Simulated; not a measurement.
# BiAgCs2Cl6, r2SCAN: a self-consistent calculation at fixed positions

Program: an electronic-structure code (development build), plane waves with its own PAW datasets. The cell is a known structure type with other elements put in, at an estimated volume. It was generated, and needn't be a real material.

## Input

Lengths are in Å, energies in eV and positions fractional. Keys for the starting density, mixing and convergence are left out.

```yaml
crystal:
  lattice:
    - [0.0, 5.448772, 5.448772]
    - [5.448772, 0.0, 5.448772]
    - [5.448772, 5.448772, 0.0]
  atoms:
    - { symbol: Bi, position: [0.0, 0.0, 0.0] }
    - { symbol: Ag, position: [0.5, 0.5, 0.5] }
    - { symbol: Cs, position: [0.25, 0.25, 0.25] }
    - { symbol: Cs, position: [0.75, 0.75, 0.75] }
    - { symbol: Cl, position: [0.25055, 0.74945, 0.25055] }
    - { symbol: Cl, position: [0.25055, 0.74945, 0.74945] }
    - { symbol: Cl, position: [0.74945, 0.25055, 0.74945] }
    - { symbol: Cl, position: [0.74945, 0.25055, 0.25055] }
    - { symbol: Cl, position: [0.25055, 0.25055, 0.74945] }
    - { symbol: Cl, position: [0.74945, 0.74945, 0.25055] }
kpoints:
  mp_grid: { grid: [3, 3, 3], shift: [0.0, 0.0, 0.0] }
magnetization:
  spin_polarized: false
scf:
  occupations: { method: fermi_dirac }
  lower_state_search: "off"
hamiltonian:
  pseudopotentials: { kind: paw }
  xc: r2scan
basis:
  ecutwfc: 500
```

## Result

- Free energy: -37903.8506 eV per cell, -3790.3851 eV per atom (its zero depends on the PAW datasets)
- Energy extrapolated to zero smearing: -37903.8506 eV per cell
- Valence electrons: 94
- k-points at the start of the run: 4
- Spin: not polarised

Electrons near each atom are the smooth valence density's integral over a sphere (radii in Å: Bi 1.40, Ag 1.40, Cs 1.40, Cl 1.28). The spheres may overlap, only waves up to 11 Å⁻¹ are summed, and the values aren't ionic charges.

| Atom | Electrons |
|---|---|
| Bi 1 | 12.52 |
| Ag 2 | 17.86 |
| Cs 3 | 6.67 |
| Cs 4 | 6.67 |
| Cl 5 | 6.21 |
| Cl 6 | 6.21 |
| Cl 7 | 6.21 |
| Cl 8 | 6.21 |
| Cl 9 | 6.21 |
| Cl 10 | 6.21 |

Long-wave Fourier components of the smooth valence density, as its integral over the cell times exp(-iG·r), in electrons:

| h k l | d, Å | Re | Im |
|---|---|---|---|
| 0 0 1 | 6.292 | -4.80 | 0.00 |
| 0 1 0 | 6.292 | -4.80 | 0.00 |
| 1 0 0 | 6.292 | -4.80 | 0.00 |
| 1 1 1 | 6.292 | -4.80 | 0.00 |
| 0 1 1 | 5.449 | 27.5 | 0.00 |
| 1 0 1 | 5.449 | 27.5 | 0.00 |
| 1 1 0 | 5.449 | 27.5 | 0.00 |
| 0 1 -1 | 3.853 | 23.7 | 0.00 |
| 1 0 -1 | 3.853 | 23.7 | 0.00 |
| 1 1 2 | 3.853 | 23.7 | 0.00 |
| 1 2 1 | 3.853 | 23.7 | 0.00 |
| 1 -1 0 | 3.853 | 23.7 | 0.00 |
| 2 1 1 | 3.853 | 23.7 | 0.00 |
| 0 1 2 | 3.286 | -4.90 | 0.00 |

This state isn't known to be the ground state.
